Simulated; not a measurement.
# La2Se2Si2, a composed functional: a self-consistent calculation at fixed positions

Program: an electronic-structure code (development build), plane waves with its own PAW datasets. The cell is a known structure type with other elements put in, then strained and with its atoms displaced. It was generated, and needn't be a real material.

## Input

Lengths are in Å, energies in eV and positions fractional. Keys for the starting density, mixing and convergence are left out.

```yaml
crystal:
  lattice:
    - [0.108973, 4.098179, 0.021254]
    - [3.927002, 0.108973, 0.005509]
    - [2.006101, 2.057718, -9.142926]
  atoms:
    - { symbol: La, position: [0.090454, 0.112693, 0.738606] }
    - { symbol: La, position: [0.865189, 0.806719, 0.267451] }
    - { symbol: Se, position: [0.295238, 0.326858, 0.422955] }
    - { symbol: Se, position: [0.670795, 0.755901, 0.600088] }
    - { symbol: Si, position: [0.484181, 0.047599, 0.021543] }
    - { symbol: Si, position: [0.986293, 0.55147, 0.012191] }
kpoints:
  mp_grid: { grid: [3, 3, 1], shift: [0, 0, 0] }
magnetization:
  spin_polarized: false
scf:
  occupations: { method: fermi_dirac }
hamiltonian:
  pseudopotentials: { kind: paw }
  xc:
    exchange: pbe
    correlation: pbe
    exx: { coeff: 0.488, omega: 0.114 }
basis:
  ecutwfc: 420
```

## Result

The hybrid ran on the mesh above. Its free energy and density were then corrected to a 5×5×2 mesh, by adding the change that a PBE run showed between the two meshes.

- Free energy: -24741.0159 eV per cell, -4123.5026 eV per atom (its zero depends on the PAW datasets)
- Valence electrons: 62
- k-points at the start of the run: 5
- Spin: not polarised

Electrons near each atom are the smooth valence density's integral over a sphere (radii in Å: La 1.40, Se 1.40, Si 1.40). The spheres may overlap, only waves up to 11 Å⁻¹ are summed, and the values aren't ionic charges.

| Atom | Electrons |
|---|---|
| La 1 | 8.13 |
| La 2 | 8.18 |
| Se 3 | 15.13 |
| Se 4 | 15.13 |
| Si 5 | 3.01 |
| Si 6 | 3.15 |

Long-wave Fourier components of the smooth valence density, as its integral over the cell times exp(-iG·r), in electrons:

| h k l | d, Å | Re | Im |
|---|---|---|---|
| 0 0 1 | 9.156 | -20.8 | 1.16 |
| 0 0 2 | 4.578 | 3.00 | -2.17 |
| 1 0 0 | 4.003 | -0.81 | 0.20 |
| 1 0 1 | 3.986 | 2.52 | 0.76 |
| 0 1 0 | 3.837 | 0.74 | 3.16 |
| 0 1 1 | 3.834 | 0.45 | 4.66 |
| 1 0 -1 | 3.416 | 12.2 | 2.28 |
| 1 0 2 | 3.384 | 7.53 | -1.29 |
| 0 1 -1 | 3.303 | 8.39 | -5.07 |
| 0 1 2 | 3.297 | 10.2 | -8.63 |
| 0 0 3 | 3.052 | 6.25 | -1.26 |
| 1 1 1 | 2.912 | 26.1 | -1.45 |
| 1 1 0 | 2.782 | -18.9 | 2.70 |
| 1 1 2 | 2.768 | -19.3 | 5.89 |

This state isn't known to be the ground state.
